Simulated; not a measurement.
# Ta2S6Ag2, a composed functional: a self-consistent calculation at fixed positions

Program: an electronic-structure code (development build), plane waves with its own PAW datasets. The cell is a slab in vacuum. It was generated, and needn't be a real material.

## Input

Lengths are in Å, energies in eV and positions fractional. Keys for the starting density, mixing and convergence are left out.

```yaml
crystal:
  lattice:
    - [3.376679, 0.0, 0.0]
    - [-1.697673, -17.342683, 0.0]
    - [0.0, 0.0, 15.327499]
  atoms:
    - { symbol: Ta, position: [0.304397, 0.575057, 0.007955] }
    - { symbol: Ta, position: [0.827519, 0.753467, 0.155126] }
    - { symbol: S, position: [0.062488, 0.036734, 0.134968] }
    - { symbol: S, position: [0.158174, 0.301345, 0.0317] }
    - { symbol: Ag, position: [0.205288, 0.373058, 0.189401] }
    - { symbol: Ag, position: [0.105143, 0.162038, 0.086925] }
    - { symbol: S, position: [0.699651, 0.463319, 0.057866] }
    - { symbol: S, position: [0.374532, 0.724581, 0.038118] }
    - { symbol: S, position: [0.489654, 0.867767, 0.113286] }
    - { symbol: S, position: [0.800128, 0.606584, 0.138149] }
kpoints:
  mp_grid: { grid: [5, 1, 1], shift: [0.0, 0.0, 0.0] }
magnetization:
  spin_polarized: false
scf:
  occupations: { method: fermi_dirac }
  lower_state_search: "off"
hamiltonian:
  pseudopotentials: { kind: paw }
  xc: { exchange: r2scan, correlation: pbe }
basis:
  ecutwfc: 500
```

## Result

- Free energy: -40519.5231 eV per cell, -4051.9523 eV per atom (its zero depends on the PAW datasets)
- Energy extrapolated to zero smearing: -40519.3565 eV per cell
- Valence electrons: 100
- k-points at the start of the run: 3
- Spin: not polarised

Electrons near each atom are the smooth valence density's integral over a sphere (radii in Å: Ta 1.40, S 1.32, Ag 1.40). The spheres may overlap, only waves up to 11 Å⁻¹ are summed, and the values aren't ionic charges.

| Atom | Electrons |
|---|---|
| Ta 1 | 10.76 |
| Ta 2 | 10.94 |
| S 3 | 5.01 |
| S 4 | 4.98 |
| Ag 5 | 17.78 |
| Ag 6 | 17.98 |
| S 7 | 5.18 |
| S 8 | 5.41 |
| S 9 | 5.14 |
| S 10 | 5.32 |

Long-wave Fourier components of the smooth valence density, as its integral over the cell times exp(-iG·r), in electrons:

| h k l | d, Å | Re | Im |
|---|---|---|---|
| 0 1 0 | 17.343 | -17.5 | -5.51 |
| 0 0 1 | 15.328 | 71.5 | -55.2 |
| 0 1 1 | 11.485 | -17.0 | 4.11 |
| 0 1 -1 | 11.485 | -5.75 | -8.80 |
| 0 2 0 | 8.671 | -12.2 | -5.36 |
| 0 0 2 | 7.664 | 15.5 | -63.6 |
| 0 2 1 | 7.547 | -1.04 | -3.35 |
| 0 2 -1 | 7.547 | -14.4 | -22.3 |
| 0 1 2 | 7.010 | -7.92 | 3.58 |
| 0 1 -2 | 7.010 | 2.88 | 1.27 |
| 0 3 0 | 5.781 | -2.21 | -13.3 |
| 0 2 2 | 5.742 | -1.02 | -10.9 |
| 0 2 -2 | 5.742 | 3.78 | -34.4 |
| 0 3 1 | 5.409 | -25.4 | -6.30 |

This state isn't known to be the ground state.
